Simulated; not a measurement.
# F6KAgCs2, r2SCAN: a self-consistent calculation at fixed positions

Program: an electronic-structure code (development build), plane waves with its own PAW datasets. The cell matches entry 1509285 of the Crystallography Open Database, at 1.017 times its volume per atom.

## Input

Lengths are in Å, energies in eV and positions fractional. Keys for the starting density, mixing and convergence are left out.

```yaml
crystal:
  lattice:
    - [0.0, 4.613481, 4.613481]
    - [4.613481, 0.0, 4.613481]
    - [4.613481, 4.613481, 0.0]
  atoms:
    - { symbol: F, position: [0.77, 0.23, 0.23] }
    - { symbol: F, position: [0.23, 0.77, 0.23] }
    - { symbol: F, position: [0.23, 0.77, 0.77] }
    - { symbol: F, position: [0.77, 0.23, 0.77] }
    - { symbol: F, position: [0.23, 0.23, 0.77] }
    - { symbol: F, position: [0.77, 0.77, 0.23] }
    - { symbol: K, position: [0.5, 0.5, 0.5] }
    - { symbol: Ag, position: [0.0, 0.0, 0.0] }
    - { symbol: Cs, position: [0.25, 0.25, 0.25] }
    - { symbol: Cs, position: [0.75, 0.75, 0.75] }
kpoints:
  mp_grid: { grid: [4, 4, 4], shift: [0.0, 0.0, 0.0] }
magnetization:
  spin_polarized: false
scf:
  occupations: { method: fermi_dirac }
  lower_state_search: "off"
hamiltonian:
  pseudopotentials: { kind: paw }
  xc: r2scan
basis:
  ecutwfc: 500
```

## Result

- Free energy: -25382.5716 eV per cell, -2538.2572 eV per atom (its zero depends on the PAW datasets)
- Energy extrapolated to zero smearing: -25382.4409 eV per cell
- Valence electrons: 88
- k-points at the start of the run: 8
- Spin: not polarised

Electrons near each atom are the smooth valence density's integral over a sphere (radii in Å: F 0.96, K 1.40, Ag 1.40, Cs 1.40). The spheres may overlap, only waves up to 11 Å⁻¹ are summed, and the values aren't ionic charges.

| Atom | Electrons |
|---|---|
| F 1 | 6.67 |
| F 2 | 6.67 |
| F 3 | 6.67 |
| F 4 | 6.67 |
| F 5 | 6.67 |
| F 6 | 6.67 |
| K 7 | 7.93 |
| Ag 8 | 17.98 |
| Cs 9 | 6.68 |
| Cs 10 | 6.68 |

Long-wave Fourier components of the smooth valence density, as its integral over the cell times exp(-iG·r), in electrons:

| h k l | d, Å | Re | Im |
|---|---|---|---|
| 0 0 1 | 5.327 | 14.0 | 0.00 |
| 0 1 0 | 5.327 | 14.0 | 0.00 |
| 1 0 0 | 5.327 | 14.0 | 0.00 |
| 1 1 1 | 5.327 | 14.0 | 0.00 |
| 0 1 1 | 4.614 | 24.6 | 0.00 |
| 1 0 1 | 4.614 | 24.6 | 0.00 |
| 1 1 0 | 4.614 | 24.6 | 0.00 |
| 1 2 1 | 3.262 | 14.7 | 0.00 |
| 2 1 1 | 3.262 | 14.7 | 0.00 |
| 0 1 -1 | 3.262 | 14.7 | 0.00 |
| 1 0 -1 | 3.262 | 14.7 | 0.00 |
| 1 1 2 | 3.262 | 14.7 | 0.00 |
| 1 -1 0 | 3.262 | 14.7 | 0.00 |
| 0 1 2 | 2.782 | 5.80 | 0.00 |

This state isn't known to be the ground state.
